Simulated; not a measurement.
# Sn10Li4Ge, r2SCAN: a self-consistent calculation at fixed positions

Program: an electronic-structure code (development build), plane waves with its own PAW datasets. The cell is a crystal's, with a point defect. It was generated, and needn't be a real material.

## Input

Lengths are in Å, energies in eV and positions fractional. Keys for the starting density, mixing and convergence are left out.

```yaml
crystal:
  lattice:
    - [10.67381, -0.00863, 0.155551]
    - [-0.00863, 10.43102, -0.145088]
    - [0.047313, -0.044131, 3.201505]
  atoms:
    - { symbol: Sn, position: [0.29702, 0.43355, 0.01976] }
    - { symbol: Sn, position: [0.569353, 0.293915, 0.005227] }
    - { symbol: Sn, position: [0.690289, 0.562633, 0.028138] }
    - { symbol: Sn, position: [0.43689, 0.688621, 0.023249] }
    - { symbol: Sn, position: [0.794289, 0.072068, 0.053719] }
    - { symbol: Sn, position: [0.06276, 0.209766, 0.991725] }
    - { symbol: Sn, position: [0.19939, 0.933312, 0.959919] }
    - { symbol: Sn, position: [0.932991, 0.814897, 0.04427] }
    - { symbol: Li, position: [0.177968, 0.679106, 0.504937] }
    - { symbol: Li, position: [0.310874, 0.158598, 0.514766] }
    - { symbol: Li, position: [0.826384, 0.331205, 0.525526] }
    - { symbol: Li, position: [0.670348, 0.830932, 0.505419] }
    - { symbol: Sn, position: [0.006404, 0.495022, 0.004621] }
    - { symbol: Sn, position: [0.506923, 0.995622, 0.981252] }
    - { symbol: Ge, position: [0.555047, 0.460546, 0.56301] }
kpoints:
  mp_grid: { grid: [2, 2, 6], shift: [0.0, 0.5, 0.5] }
magnetization:
  spin_polarized: false
scf:
  occupations: { method: fermi_dirac }
  lower_state_search: "off"
hamiltonian:
  pseudopotentials: { kind: paw }
  xc: r2scan
basis:
  ecutwfc: 500
```

## Result

- Free energy: -65507.2240 eV per cell, -4367.1483 eV per atom (its zero depends on the PAW datasets)
- Energy extrapolated to zero smearing: -65507.1115 eV per cell
- Valence electrons: 166
- k-points at the start of the run: 12
- Spin: not polarised

Electrons near each atom are the smooth valence density's integral over a sphere (radii in Å: Sn 1.40, Li 1.40, Ge 1.40). The spheres may overlap, only waves up to 11 Å⁻¹ are summed, and the values aren't ionic charges.

| Atom | Electrons |
|---|---|
| Sn 1 | 12.18 |
| Sn 2 | 12.56 |
| Sn 3 | 12.52 |
| Sn 4 | 12.20 |
| Sn 5 | 12.15 |
| Sn 6 | 12.16 |
| Sn 7 | 12.14 |
| Sn 8 | 12.12 |
| Li 9 | 2.50 |
| Li 10 | 2.49 |
| Li 11 | 2.55 |
| Li 12 | 2.53 |
| Sn 13 | 12.17 |
| Sn 14 | 12.17 |
| Ge 15 | 13.76 |

Long-wave Fourier components of the smooth valence density, as its integral over the cell times exp(-iG·r), in electrons:

| h k l | d, Å | Re | Im |
|---|---|---|---|
| 1 0 0 | 10.670 | -13.4 | 5.05 |
| 0 1 0 | 10.428 | -13.1 | -5.01 |
| 1 -1 0 | 7.462 | 11.5 | -3.46 |
| 1 1 0 | 7.454 | 15.9 | -0.92 |
| 2 0 0 | 5.335 | 20.7 | -12.4 |
| 0 2 0 | 5.214 | 23.2 | 7.82 |
| 2 -1 0 | 4.752 | 5.62 | 9.68 |
| 2 1 0 | 4.748 | -25.2 | 6.81 |
| 1 -2 0 | 4.686 | -22.2 | 3.43 |
| 1 2 0 | 4.683 | 0.56 | 2.58 |
| 2 -2 0 | 3.731 | -15.1 | -11.7 |
| 2 2 0 | 3.727 | -8.64 | -1.39 |
| 3 0 0 | 3.557 | -3.96 | 11.7 |
| 0 3 0 | 3.476 | -9.12 | -2.42 |

This state isn't known to be the ground state.
